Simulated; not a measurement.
# NbSb, B3LYP: a self-consistent calculation at fixed positions

Program: an electronic-structure code (development build), plane waves with its own PAW datasets. The system is an isolated atom, molecule or cluster in a periodic box.

## Input

Lengths are in Å, energies in eV and positions fractional. Keys for the starting density, mixing and convergence are left out.

```yaml
crystal:
  lattice:
    - [13.218205, 0.0, 0.0]
    - [0.0, 9.636019, 0.0]
    - [0.0, 0.0, 10.255318]
  atoms:
    - { symbol: Nb, position: [0.349064441, 0.523356927, 0.549431015], spin: 5.0 }
    - { symbol: Sb, position: [0.650935559, 0.476643073, 0.450568985], spin: 3.0 }
kpoints:
  mp_grid: { grid: [1, 1, 1], shift: [0, 0, 0] }
magnetization:
  spin_polarized: true
scf:
  occupations: { method: gaussian, width: 0.0369 }
hamiltonian:
  pseudopotentials: { kind: paw }
  xc: b3lyp
basis:
  ecutwfc: 420
```

## Result

- Free energy: -11054.9589 eV per cell, -5527.4794 eV per atom (its zero depends on the PAW datasets)
- Energy extrapolated to zero smearing: -11054.9589 eV per cell
- Valence electrons: 28
- k-points at the start of the run: 1
- Spin: collinear
- Total spin moment of the cell: about 2.0 μB

Electrons near each atom are the smooth valence density's integral over a sphere (radii in Å: Nb 1.40, Sb 1.40). The spheres may overlap, only waves up to 11 Å⁻¹ are summed, and the values aren't ionic charges. The spin moments are the program's own, from other spheres that don't overlap.

| Atom | Electrons | Spin moment, μB |
|---|---|---|
| Nb 1 | 11.03 | 3.93 |
| Sb 2 | 12.83 | -2.02 |

Long-wave Fourier components of the smooth valence density, as its integral over the cell times exp(-iG·r), in electrons:

| h k l | d, Å | Re | Im |
|---|---|---|---|
| 1 0 0 | 13.218 | -15.7 | 1.84 |
| 0 0 1 | 10.255 | -25.0 | -0.69 |
| 0 1 0 | 9.636 | -25.8 | -0.33 |
| 1 0 1 | 8.103 | 20.4 | -1.31 |
| 1 0 -1 | 8.103 | 7.84 | -2.11 |
| 1 1 0 | 7.787 | 17.5 | -1.58 |
| 1 -1 0 | 7.787 | 11.6 | -1.96 |
| 0 1 1 | 7.022 | 22.1 | 0.96 |
| 0 1 -1 | 7.022 | 24.3 | -0.36 |
| 2 0 0 | 6.609 | -7.62 | -2.07 |
| 1 1 1 | 6.202 | -21.0 | 1.01 |
| 1 1 -1 | 6.202 | -10.6 | 1.93 |
| 1 -1 1 | 6.202 | -16.8 | 1.52 |
| 1 -1 -1 | 6.202 | -3.97 | 2.12 |

This state isn't known to be the ground state.
